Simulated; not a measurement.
# O8Te2S2, PBE: a self-consistent calculation at fixed positions

Program: an electronic-structure code (development build), plane waves with its own PAW datasets. The cell is a known structure type with other elements put in, then strained and with its atoms displaced. It was generated, and needn't be a real material.

## Input

Lengths are in Å, energies in eV and positions fractional. Keys for the starting density, mixing and convergence are left out.

```yaml
crystal:
  lattice:
    - [4.359899, 0.019414, 0.033783]
    - [-0.053251, 6.791793, -0.057644]
    - [-2.100624, -3.463611, 6.348631]
  atoms:
    - { symbol: O, position: [0.358178, 0.784054, 0.204044] }
    - { symbol: Te, position: [0.356928, 0.114613, 0.223375] }
    - { symbol: O, position: [0.834293, 0.24808, 0.495276] }
    - { symbol: O, position: [0.686268, 0.058328, 0.104122] }
    - { symbol: O, position: [0.355343, 0.423511, 0.224222] }
    - { symbol: O, position: [0.838047, 0.760993, 0.508576] }
    - { symbol: S, position: [0.889453, 0.370103, 0.75628] }
    - { symbol: Te, position: [0.637279, 0.891354, 0.781079] }
    - { symbol: O, position: [0.10049, 0.95739, 0.902407] }
    - { symbol: O, position: [0.648244, 0.581776, 0.790083] }
    - { symbol: O, position: [0.620232, 0.194982, 0.7676] }
    - { symbol: S, position: [0.630858, 0.622012, 0.25701] }
kpoints:
  mp_grid: { grid: [4, 3, 3], shift: [0.5, 0.0, 0.5] }
magnetization:
  spin_polarized: false
scf:
  occupations: { method: fermi_dirac }
  lower_state_search: "off"
hamiltonian:
  pseudopotentials: { kind: paw }
  xc: pbe
basis:
  ecutwfc: 420
```

## Result

- Free energy: -20294.0919 eV per cell, -1691.1743 eV per atom (its zero depends on the PAW datasets)
- Energy extrapolated to zero smearing: -20294.0919 eV per cell
- Valence electrons: 92
- k-points at the start of the run: 18
- Spin: not polarised

Electrons near each atom are the smooth valence density's integral over a sphere (radii in Å: O 0.95, Te 1.40, S 1.32). The spheres may overlap, only waves up to 11 Å⁻¹ are summed, and the values aren't ionic charges.

| Atom | Electrons |
|---|---|
| O 1 | 5.67 |
| Te 2 | 14.31 |
| O 3 | 5.66 |
| O 4 | 5.79 |
| O 5 | 5.73 |
| O 6 | 5.71 |
| S 7 | 6.15 |
| Te 8 | 14.18 |
| O 9 | 5.74 |
| O 10 | 5.65 |
| O 11 | 5.69 |
| S 12 | 6.45 |

Long-wave Fourier components of the smooth valence density, as its integral over the cell times exp(-iG·r), in electrons:

| h k l | d, Å | Re | Im |
|---|---|---|---|
| 0 0 1 | 6.335 | 7.28 | -0.05 |
| 0 1 -1 | 6.030 | 18.0 | -0.48 |
| 0 1 0 | 5.942 | 18.2 | -0.69 |
| 1 0 0 | 4.143 | -19.9 | 14.5 |
| 1 0 -1 | 4.102 | 19.0 | -15.5 |
| 1 -1 0 | 3.674 | 0.24 | 0.17 |
| 1 1 -1 | 3.663 | -0.41 | 0.02 |
| 0 1 -2 | 3.615 | 2.83 | 1.66 |
| 0 1 1 | 3.558 | 1.90 | 1.82 |
| 0 2 -1 | 3.396 | 31.4 | -1.49 |
| 1 -1 1 | 3.210 | -7.93 | -2.09 |
| 1 1 0 | 3.177 | -8.71 | -1.11 |
| 0 0 2 | 3.168 | -27.5 | -0.18 |
| 1 1 -2 | 3.166 | 7.78 | 1.54 |

This state isn't known to be the ground state.
